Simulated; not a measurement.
# Tb4Tl2, PBE: a self-consistent calculation at fixed positions

Program: an electronic-structure code (development build), plane waves with its own PAW datasets. The cell matches entry 1527905 of the Crystallography Open Database, at 0.968 times its volume per atom.

## Input

Lengths are in Å, energies in eV and positions fractional. Keys for the starting density, mixing and convergence are left out.

```yaml
crystal:
  lattice:
    - [5.30701844, 0.0, 0.0]
    - [-2.65350922, 4.59601645, 0.0]
    - [0.0, 0.0, 6.62165544]
  atoms:
    - { symbol: Tb, position: [0.0, 0.0, 0.0] }
    - { symbol: Tb, position: [0.0, 0.0, 0.5] }
    - { symbol: Tl, position: [0.3333, 0.6667, 0.25] }
    - { symbol: Tl, position: [0.6666, 0.3333, 0.75] }
    - { symbol: Tb, position: [0.3333, 0.6667, 0.75] }
    - { symbol: Tb, position: [0.6666, 0.3333, 0.25] }
kpoints:
  mp_grid: { grid: [4, 4, 3], shift: [0.0, 0.0, 0.5] }
magnetization:
  spin_polarized: true
scf:
  occupations: { method: gaussian, width: 0.0268 }
hamiltonian:
  pseudopotentials: { kind: paw }
  xc: pbe
basis:
  ecutwfc: 420
```

## Result

- Free energy: -62664.6896 eV per cell, -10444.1149 eV per atom (its zero depends on the PAW datasets)
- Energy extrapolated to zero smearing: -62664.6872 eV per cell
- Valence electrons: 102
- k-points at the start of the run: 26 (the crystal's symmetry wasn't imposed)
- Spin: collinear
- Total spin moment of the cell: about 12.2 μB

Electrons near each atom are the smooth valence density's integral over a sphere (radii in Å: Tb 1.40, Tl 1.40). The spheres may overlap, only waves up to 11 Å⁻¹ are summed, and the values aren't ionic charges. The spin moments are the program's own, from other spheres that don't overlap.

| Atom | Electrons | Spin moment, μB |
|---|---|---|
| Tb 1 | 16.80 | 5.99 |
| Tb 2 | 16.79 | -5.88 |
| Tl 3 | 11.50 | -0.01 |
| Tl 4 | 11.50 | -0.01 |
| Tb 5 | 16.81 | 5.88 |
| Tb 6 | 16.81 | 5.88 |

Long-wave Fourier components of the smooth valence density, as its integral over the cell times exp(-iG·r), in electrons:

| h k l | d, Å | Re | Im |
|---|---|---|---|
| 0 1 0 | 4.596 | 5.09 | 0.00 |
| 1 0 0 | 4.596 | 5.08 | -0.01 |
| 1 -1 0 | 4.596 | 5.07 | -0.01 |
| 0 1 1 | 3.776 | -8.37 | 0.00 |
| 0 1 -1 | 3.776 | 8.38 | 0.00 |
| 1 0 1 | 3.776 | 8.36 | 0.01 |
| 1 0 -1 | 3.776 | -8.36 | 0.00 |
| 1 -1 1 | 3.776 | -8.36 | -0.01 |
| 1 -1 -1 | 3.776 | 8.37 | 0.01 |
| 0 0 2 | 3.311 | -15.5 | 0.00 |
| 0 1 2 | 2.686 | 37.5 | 0.01 |
| 0 1 -2 | 2.686 | 37.5 | 0.00 |
| 1 0 2 | 2.686 | 37.5 | 0.00 |
| 1 0 -2 | 2.686 | 37.5 | 0.00 |

A later search on this cell and these settings reached a state 1.4 meV per atom lower, so the state above isn't the ground state. An open f shell has many self-consistent states, and a run often ends in a higher one.
